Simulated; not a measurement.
# Os2Mo6, r2SCAN: a self-consistent calculation at fixed positions

Program: an electronic-structure code (development build), plane waves with its own PAW datasets. The cell matches entry 1522994 of the Crystallography Open Database, at 0.999 times its volume per atom.

## Input

Lengths are in Å, energies in eV and positions fractional. Keys for the starting density, mixing and convergence are left out.

```yaml
crystal:
  lattice:
    - [4.967862, 0.0, 0.0]
    - [0.0, 4.967862, 0.0]
    - [0.0, 0.0, 4.967862]
  atoms:
    - { symbol: Os, position: [0.0, 0.0, 0.0] }
    - { symbol: Os, position: [0.5, 0.5, 0.5] }
    - { symbol: Mo, position: [0.25, 0.0, 0.5] }
    - { symbol: Mo, position: [0.5, 0.75, 0.0] }
    - { symbol: Mo, position: [0.75, 0.0, 0.5] }
    - { symbol: Mo, position: [0.5, 0.25, 0.0] }
    - { symbol: Mo, position: [0.0, 0.5, 0.75] }
    - { symbol: Mo, position: [0.0, 0.5, 0.25] }
kpoints:
  mp_grid: { grid: [4, 4, 4], shift: [0.0, 0.0, 0.0] }
magnetization:
  spin_polarized: false
scf:
  occupations: { method: methfessel_paxton, width: 0.2081 }
  lower_state_search: "off"
hamiltonian:
  pseudopotentials: { kind: paw }
  xc: r2scan
basis:
  ecutwfc: 500
```

## Result

- Free energy: -52600.4702 eV per cell, -6575.0588 eV per atom (its zero depends on the PAW datasets)
- Energy extrapolated to zero smearing: -52600.4695 eV per cell
- Valence electrons: 116
- k-points at the start of the run: 10
- Spin: not polarised

Electrons near each atom are the smooth valence density's integral over a sphere (radii in Å: Os 1.40, Mo 1.40). The spheres may overlap, only waves up to 11 Å⁻¹ are summed, and the values aren't ionic charges.

| Atom | Electrons |
|---|---|
| Os 1 | 15.08 |
| Os 2 | 15.08 |
| Mo 3 | 12.92 |
| Mo 4 | 12.92 |
| Mo 5 | 12.92 |
| Mo 6 | 12.92 |
| Mo 7 | 12.92 |
| Mo 8 | 12.92 |

Long-wave Fourier components of the smooth valence density, as its integral over the cell times exp(-iG·r), in electrons:

| h k l | d, Å | Re | Im |
|---|---|---|---|
| 0 1 1 | 3.513 | 3.11 | 0.00 |
| 0 1 -1 | 3.513 | 3.11 | 0.00 |
| 1 0 1 | 3.513 | 3.11 | 0.00 |
| 1 0 -1 | 3.513 | 3.11 | 0.00 |
| 1 1 0 | 3.513 | 3.11 | 0.00 |
| 1 -1 0 | 3.513 | 3.11 | 0.00 |
| 0 0 2 | 2.484 | 26.9 | 0.00 |
| 0 2 0 | 2.484 | 26.9 | 0.00 |
| 2 0 0 | 2.484 | 26.9 | 0.00 |
| 0 1 2 | 2.222 | 20.6 | 0.00 |
| 0 1 -2 | 2.222 | 20.6 | 0.00 |
| 0 2 1 | 2.222 | -20.6 | 0.00 |
| 0 2 -1 | 2.222 | -20.6 | 0.00 |
| 1 0 2 | 2.222 | -20.6 | 0.00 |

This state isn't known to be the ground state.
